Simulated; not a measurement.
# Hf4Pt4, a composed functional: a self-consistent calculation at fixed positions

Program: an electronic-structure code (development build), plane waves with its own PAW datasets. The cell is a crystal's, with a point defect. It was generated, and needn't be a real material.

## Input

Lengths are in Å, energies in eV and positions fractional. Keys for the starting density, mixing and convergence are left out.

```yaml
crystal:
  lattice:
    - [6.565892, 3.261467, -0.027081]
    - [-0.005244, 6.533421, -0.038307]
    - [-0.003964, -0.019154, 3.305573]
  atoms:
    - { symbol: Hf, position: [0.997857, 0.006676, 0.989995] }
    - { symbol: Hf, position: [0.00318, 0.496431, 0.99868] }
    - { symbol: Pt, position: [0.501814, 0.258748, 0.983328] }
    - { symbol: Hf, position: [0.498925, 0.753638, 0.994232] }
    - { symbol: Pt, position: [0.253413, 0.12283, 0.493674] }
    - { symbol: Pt, position: [0.240384, 0.630396, 0.496425] }
    - { symbol: Hf, position: [0.749884, 0.379232, 0.49784] }
    - { symbol: Pt, position: [0.756904, 0.868926, 0.515497] }
kpoints:
  mp_grid: { grid: [3, 3, 5], shift: [0.0, 0.0, 0.5] }
magnetization:
  spin_polarized: false
scf:
  occupations: { method: methfessel_paxton, width: 0.0202 }
  lower_state_search: "off"
hamiltonian:
  pseudopotentials: { kind: paw }
  xc:
    exchange: { pbe: { weight: 1.0, kappa: 0.808, mu: 0.2508 } }
    correlation: lyp
basis:
  ecutwfc: 420
```

## Result

- Free energy: -113244.4199 eV per cell, -14155.5525 eV per atom (its zero depends on the PAW datasets)
- Energy extrapolated to zero smearing: -113244.4199 eV per cell
- Valence electrons: 176
- k-points at the start of the run: 23
- Spin: not polarised

Electrons near each atom are the smooth valence density's integral over a sphere (radii in Å: Hf 1.40, Pt 1.40). The spheres may overlap, only waves up to 11 Å⁻¹ are summed, and the values aren't ionic charges.

| Atom | Electrons |
|---|---|
| Hf 1 | 24.16 |
| Hf 2 | 24.19 |
| Pt 3 | 17.00 |
| Hf 4 | 24.12 |
| Pt 5 | 17.13 |
| Pt 6 | 17.13 |
| Hf 7 | 24.42 |
| Pt 8 | 17.11 |

Long-wave Fourier components of the smooth valence density, as its integral over the cell times exp(-iG·r), in electrons:

| h k l | d, Å | Re | Im |
|---|---|---|---|
| 1 0 0 | 6.569 | 8.78 | 7.46 |
| 0 1 0 | 5.853 | -5.97 | 1.99 |
| 1 1 0 | 5.846 | 5.18 | -13.4 |
| 1 -1 0 | 3.640 | -4.93 | 1.40 |
| 2 1 0 | 3.635 | 5.00 | 12.7 |
| 0 0 1 | 3.305 | 13.2 | 3.40 |
| 2 0 0 | 3.284 | 13.3 | -0.23 |
| 1 2 0 | 3.267 | 13.0 | -2.41 |
| 1 0 -1 | 2.955 | 7.15 | -6.04 |
| 1 0 1 | 2.950 | 4.14 | -6.99 |
| 0 2 0 | 2.927 | 6.03 | 7.73 |
| 2 2 0 | 2.923 | 5.01 | -5.39 |
| 1 1 -1 | 2.892 | -2.25 | -2.65 |
| 0 1 -1 | 2.890 | 5.08 | 7.39 |

This state isn't known to be the ground state.
